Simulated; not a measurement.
# CaPb3, r2SCAN: a self-consistent calculation at fixed positions

Program: an electronic-structure code (development build), plane waves with its own PAW datasets. The cell is strained, with displaced atoms. It was generated, and needn't be a real material.

## Input

Lengths are in Å, energies in eV and positions fractional. Keys for the starting density, mixing and convergence are left out.

```yaml
crystal:
  lattice:
    - [4.8594, 0.004427, -0.006342]
    - [0.004427, 4.847519, -0.02766]
    - [-0.006342, -0.02766, 4.8294]
  atoms:
    - { symbol: Ca, position: [0.878207, 0.945166, 0.928309] }
    - { symbol: Pb, position: [0.98241, 0.491779, 0.46656] }
    - { symbol: Pb, position: [0.555514, 0.886582, 0.491169] }
    - { symbol: Pb, position: [0.357331, 0.38595, 0.031098] }
kpoints:
  mp_grid: { grid: [4, 4, 4], shift: [0.0, 0.0, 0.5] }
magnetization:
  spin_polarized: false
scf:
  occupations: { method: fermi_dirac, width: 0.0211 }
  lower_state_search: "off"
hamiltonian:
  pseudopotentials: { kind: paw }
  xc: r2scan
basis:
  ecutwfc: 500
```

## Result

- Free energy: -37584.2444 eV per cell, -9396.0611 eV per atom (its zero depends on the PAW datasets)
- Energy extrapolated to zero smearing: -37584.2433 eV per cell
- Valence electrons: 52
- k-points at the start of the run: 32
- Spin: not polarised

Electrons near each atom are the smooth valence density's integral over a sphere (radii in Å: Ca 1.40, Pb 1.40). The spheres may overlap, only waves up to 11 Å⁻¹ are summed, and the values aren't ionic charges.

| Atom | Electrons |
|---|---|
| Ca 1 | 8.55 |
| Pb 2 | 12.18 |
| Pb 3 | 12.19 |
| Pb 4 | 12.09 |

Long-wave Fourier components of the smooth valence density, as its integral over the cell times exp(-iG·r), in electrons:

| h k l | d, Å | Re | Im |
|---|---|---|---|
| 1 0 0 | 4.859 | -0.69 | 1.76 |
| 0 1 0 | 4.847 | -3.54 | 1.98 |
| 0 0 1 | 4.829 | -3.87 | -1.58 |
| 0 1 -1 | 3.441 | 2.59 | -14.0 |
| 1 1 0 | 3.435 | -14.1 | 9.62 |
| 1 0 -1 | 3.430 | 1.23 | -8.12 |
| 1 -1 0 | 3.429 | 1.29 | 11.0 |
| 1 0 1 | 3.421 | -4.39 | -4.86 |
| 0 1 1 | 3.402 | -1.00 | -3.53 |
| 1 1 -1 | 2.812 | 16.1 | 11.8 |
| 1 -1 1 | 2.804 | 20.7 | -0.09 |
| 1 -1 -1 | 2.788 | 21.5 | -4.85 |
| 1 1 1 | 2.786 | 13.8 | 17.3 |
| 2 0 0 | 2.430 | 9.05 | 7.74 |

This state isn't known to be the ground state.
